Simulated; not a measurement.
# Au2C3, PBE: a self-consistent calculation at fixed positions

Program: an electronic-structure code (development build), plane waves with its own PAW datasets. The cell is a known structure type with other elements put in, at an estimated volume. It was generated, and needn't be a real material.

## Input

Lengths are in Å, energies in eV and positions fractional. Keys for the starting density, mixing and convergence are left out.

```yaml
crystal:
  lattice:
    - [2.46154, 2.394792, 0.0]
    - [2.46154, -2.394792, 0.0]
    - [-1.250458, 0.0, -4.925404]
  atoms:
    - { symbol: Au, position: [0.8087, 0.8087, 0.2011] }
    - { symbol: Au, position: [0.1913, 0.1913, 0.7989] }
    - { symbol: C, position: [0.2989, 0.2989, 0.2615] }
    - { symbol: C, position: [0.7011, 0.7011, 0.7385] }
    - { symbol: C, position: [0.5, 0.5, 0.5] }
kpoints:
  mp_grid: { grid: [5, 5, 4], shift: [0.0, 0.0, 0.5] }
magnetization:
  spin_polarized: false
scf:
  occupations: { method: fermi_dirac }
  lower_state_search: "off"
hamiltonian:
  pseudopotentials: { kind: paw }
  xc: pbe
basis:
  ecutwfc: 420
```

## Result

- Free energy: -27043.7018 eV per cell, -5408.7404 eV per atom (its zero depends on the PAW datasets)
- Energy extrapolated to zero smearing: -27043.6749 eV per cell
- Valence electrons: 50
- k-points at the start of the run: 30
- Spin: not polarised

Electrons near each atom are the smooth valence density's integral over a sphere (radii in Å: Au 1.40, C 1.06). The spheres may overlap, only waves up to 11 Å⁻¹ are summed, and the values aren't ionic charges.

| Atom | Electrons |
|---|---|
| Au 1 | 17.86 |
| Au 2 | 17.86 |
| C 3 | 4.03 |
| C 4 | 4.03 |
| C 5 | 4.52 |

Long-wave Fourier components of the smooth valence density, as its integral over the cell times exp(-iG·r), in electrons:

| h k l | d, Å | Re | Im |
|---|---|---|---|
| 0 0 1 | 4.925 | 5.80 | 0.00 |
| 0 1 0 | 3.380 | 5.20 | 0.00 |
| 1 0 0 | 3.380 | 5.20 | 0.00 |
| 0 1 -1 | 3.046 | -11.6 | 0.00 |
| 1 0 -1 | 3.046 | -11.6 | 0.00 |
| 0 1 1 | 2.585 | 18.5 | 0.00 |
| 1 0 1 | 2.585 | 18.5 | 0.00 |
| 0 0 2 | 2.463 | -17.3 | 0.00 |
| 1 -1 0 | 2.395 | 23.5 | 0.00 |
| 1 1 -1 | 2.390 | -19.3 | 0.00 |
| 1 1 0 | 2.386 | -14.7 | 0.00 |
| 0 1 -2 | 2.179 | -14.5 | 0.00 |
| 1 0 -2 | 2.179 | -14.5 | 0.00 |
| 1 -1 1 | 2.154 | 3.20 | 0.00 |

This state isn't known to be the ground state.
